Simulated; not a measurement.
# Nd2Pd2P2, PBE: a self-consistent calculation at fixed positions

Program: an electronic-structure code (development build), plane waves with its own PAW datasets. The cell is strained, with displaced atoms. It was generated, and needn't be a real material.

## Input

Lengths are in Å, energies in eV and positions fractional. Keys for the starting density, mixing and convergence are left out.

```yaml
crystal:
  lattice:
    - [2.041404, 3.609564, 0.050138]
    - [-2.125482, 3.658107, 0.033077]
    - [0.031044, 0.087419, 7.596783]
  atoms:
    - { symbol: Nd, position: [0.011262, 0.998674, 0.499655] }
    - { symbol: Nd, position: [0.006925, 0.006445, 0.995727] }
    - { symbol: Pd, position: [0.668057, 0.657284, 0.747612] }
    - { symbol: Pd, position: [0.331284, 0.326898, 0.250335] }
    - { symbol: P, position: [0.325326, 0.336212, 0.756162] }
    - { symbol: P, position: [0.65465, 0.665215, 0.252607] }
kpoints:
  mp_grid: { grid: [5, 5, 3], shift: [0.0, 0.5, 0.5] }
magnetization:
  spin_polarized: false
scf:
  occupations: { method: fermi_dirac }
  lower_state_search: "off"
hamiltonian:
  pseudopotentials: { kind: paw }
  xc: pbe
basis:
  ecutwfc: 420
```

## Result

- Free energy: -30123.2395 eV per cell, -5020.5399 eV per atom (its zero depends on the PAW datasets)
- Energy extrapolated to zero smearing: -30122.6395 eV per cell
- Valence electrons: 74
- k-points at the start of the run: 38
- Spin: not polarised

Electrons near each atom are the smooth valence density's integral over a sphere (radii in Å: Nd 1.40, Pd 1.40, P 1.39). The spheres may overlap, only waves up to 11 Å⁻¹ are summed, and the values aren't ionic charges.

| Atom | Electrons |
|---|---|
| Nd 1 | 11.58 |
| Nd 2 | 11.57 |
| Pd 3 | 17.59 |
| Pd 4 | 17.57 |
| P 5 | 4.84 |
| P 6 | 4.82 |

Long-wave Fourier components of the smooth valence density, as its integral over the cell times exp(-iG·r), in electrons:

| h k l | d, Å | Re | Im |
|---|---|---|---|
| 0 0 1 | 7.595 | -0.19 | 0.29 |
| 0 0 2 | 3.797 | -15.6 | 0.46 |
| 0 1 0 | 3.651 | 0.08 | -0.94 |
| 1 1 0 | 3.632 | 0.38 | -2.04 |
| 1 0 0 | 3.578 | 0.42 | -1.12 |
| 1 1 1 | 3.307 | 17.8 | 1.17 |
| 0 1 1 | 3.296 | -17.6 | -1.51 |
| 0 1 -1 | 3.285 | 17.8 | 0.30 |
| 1 0 1 | 3.260 | -17.8 | 0.33 |
| 1 1 -1 | 3.248 | -17.6 | -0.97 |
| 1 0 -1 | 3.214 | 17.9 | -0.42 |
| 1 1 2 | 2.656 | 22.4 | 0.17 |
| 0 1 2 | 2.637 | 23.1 | 0.75 |
| 1 0 2 | 2.629 | 22.6 | -0.14 |

This state isn't known to be the ground state.
